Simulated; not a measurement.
# Si2Ir2Ho, r2SCAN: a self-consistent calculation at fixed positions

Program: an electronic-structure code (development build), plane waves with its own PAW datasets. The cell is strained, with displaced atoms. It was generated, and needn't be a real material.

## Input

Lengths are in Å, energies in eV and positions fractional. Keys for the starting density, mixing and convergence are left out.

```yaml
crystal:
  lattice:
    - [-0.003236, 4.127653, 0.019464]
    - [4.096099, -0.003236, -0.022722]
    - [2.073716, 2.038837, -4.955985]
  atoms:
    - { symbol: Si, position: [0.368861, 0.366244, 0.241192] }
    - { symbol: Si, position: [0.657998, 0.633275, 0.743482] }
    - { symbol: Ir, position: [0.749739, 0.261811, 0.483998] }
    - { symbol: Ir, position: [0.282467, 0.759911, 0.491207] }
    - { symbol: Ho, position: [0.955909, 0.010703, 0.003363] }
kpoints:
  mp_grid: { grid: [5, 5, 4], shift: [0.0, 0.5, 0.5] }
magnetization:
  spin_polarized: false
scf:
  occupations: { method: fermi_dirac, width: 0.0592 }
  lower_state_search: standard
hamiltonian:
  pseudopotentials: { kind: paw }
  xc: r2scan
basis:
  ecutwfc: 500
```

## Result

- Free energy: -36508.7881 eV per cell, -7301.7576 eV per atom (its zero depends on the PAW datasets)
- Energy extrapolated to zero smearing: -36508.6955 eV per cell
- Valence electrons: 63
- k-points at the start of the run: 50
- Spin: not polarised

Electrons near each atom are the smooth valence density's integral over a sphere (radii in Å: Si 1.40, Ir 1.40, Ho 1.40). The spheres may overlap, only waves up to 11 Å⁻¹ are summed, and the values aren't ionic charges.

| Atom | Electrons |
|---|---|
| Si 1 | 4.06 |
| Si 2 | 3.96 |
| Ir 3 | 16.29 |
| Ir 4 | 16.29 |
| Ho 5 | 18.92 |

Long-wave Fourier components of the smooth valence density, as its integral over the cell times exp(-iG·r), in electrons:

| h k l | d, Å | Re | Im |
|---|---|---|---|
| 0 0 1 | 4.954 | -10.2 | -2.53 |
| 1 0 0 | 3.823 | 10.3 | 4.75 |
| 0 1 1 | 3.800 | 12.4 | -1.53 |
| 1 0 1 | 3.797 | 15.2 | 4.01 |
| 0 1 0 | 3.771 | 12.9 | -1.05 |
| 1 -1 0 | 2.909 | -4.88 | 4.94 |
| 1 1 1 | 2.905 | -4.25 | 4.20 |
| 1 0 -1 | 2.591 | 13.9 | 3.21 |
| 0 1 2 | 2.585 | 13.5 | -1.19 |
| 1 0 2 | 2.567 | 9.97 | 2.69 |
| 0 1 -1 | 2.557 | 13.3 | -0.66 |
| 1 -1 -1 | 2.525 | 27.2 | 2.44 |
| 1 1 2 | 2.507 | 27.9 | 1.74 |
| 1 1 0 | 2.505 | 27.2 | -0.27 |

This state isn't known to be the ground state.
